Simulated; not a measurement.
# W4Tl4, r2SCANh: a self-consistent calculation at fixed positions

Program: an electronic-structure code (development build), plane waves with its own PAW datasets. The cell is a known structure type with other elements put in, then strained and with its atoms displaced. It was generated, and needn't be a real material.

## Input

Lengths are in Å, energies in eV and positions fractional. Keys for the starting density, mixing and convergence are left out.

```yaml
crystal:
  lattice:
    - [6.773328, -0.037011, -0.118111]
    - [-0.034024, 6.365306, 0.162146]
    - [-0.061496, 0.091836, 3.594839]
  atoms:
    - { symbol: W, position: [0.162707, 0.983416, 0.239089] }
    - { symbol: W, position: [0.841425, 0.015589, 0.74601] }
    - { symbol: W, position: [0.670429, 0.503172, 0.774357] }
    - { symbol: W, position: [0.33219, 0.493885, 0.254602] }
    - { symbol: Tl, position: [0.615577, 0.202772, 0.278583] }
    - { symbol: Tl, position: [0.378501, 0.82712, 0.775157] }
    - { symbol: Tl, position: [0.118342, 0.291147, 0.77849] }
    - { symbol: Tl, position: [0.872025, 0.686742, 0.266111] }
kpoints:
  mp_grid: { grid: [2, 2, 3], shift: [0, 0, 0] }
magnetization:
  spin_polarized: false
scf:
  occupations: { method: fermi_dirac, width: 0.0339 }
hamiltonian:
  pseudopotentials: { kind: paw }
  xc: r2scanh
basis:
  ecutwfc: 500
```

## Result

The hybrid ran on the mesh above. Its free energy and density were then corrected to a 3×3×5 mesh, by adding the change that an r2SCAN run showed between the two meshes.

- Free energy: -87398.1256 eV per cell, -10924.7657 eV per atom (its zero depends on the PAW datasets)
- Valence electrons: 108
- k-points at the start of the run: 8
- Spin: not polarised

Electrons near each atom are the smooth valence density's integral over a sphere (radii in Å: W 1.40, Tl 1.40). The spheres may overlap, only waves up to 11 Å⁻¹ are summed, and the values aren't ionic charges.

| Atom | Electrons |
|---|---|
| W 1 | 12.64 |
| W 2 | 12.53 |
| W 3 | 12.54 |
| W 4 | 12.40 |
| Tl 5 | 11.86 |
| Tl 6 | 11.80 |
| Tl 7 | 11.90 |
| Tl 8 | 11.84 |

Long-wave Fourier components of the smooth valence density, as its integral over the cell times exp(-iG·r), in electrons:

| h k l | d, Å | Re | Im |
|---|---|---|---|
| 1 0 0 | 6.770 | 0.66 | 0.11 |
| 0 1 0 | 6.359 | 1.17 | -1.44 |
| 1 -1 0 | 4.657 | 11.0 | -2.68 |
| 1 1 0 | 4.613 | 12.1 | -2.37 |
| 0 0 1 | 3.590 | 1.95 | -0.13 |
| 2 0 0 | 3.385 | -14.1 | 0.40 |
| 1 0 -1 | 3.217 | 7.11 | -3.31 |
| 0 1 1 | 3.196 | 1.02 | 2.74 |
| 0 2 0 | 3.179 | 9.00 | 0.72 |
| 1 0 1 | 3.128 | -6.24 | -1.72 |
| 0 1 -1 | 3.060 | -1.96 | -1.79 |
| 2 -1 0 | 3.000 | 25.7 | 1.63 |
| 2 1 0 | 2.976 | -22.0 | -0.95 |
| 1 -1 -1 | 2.930 | 19.0 | 1.18 |

This state isn't known to be the ground state.
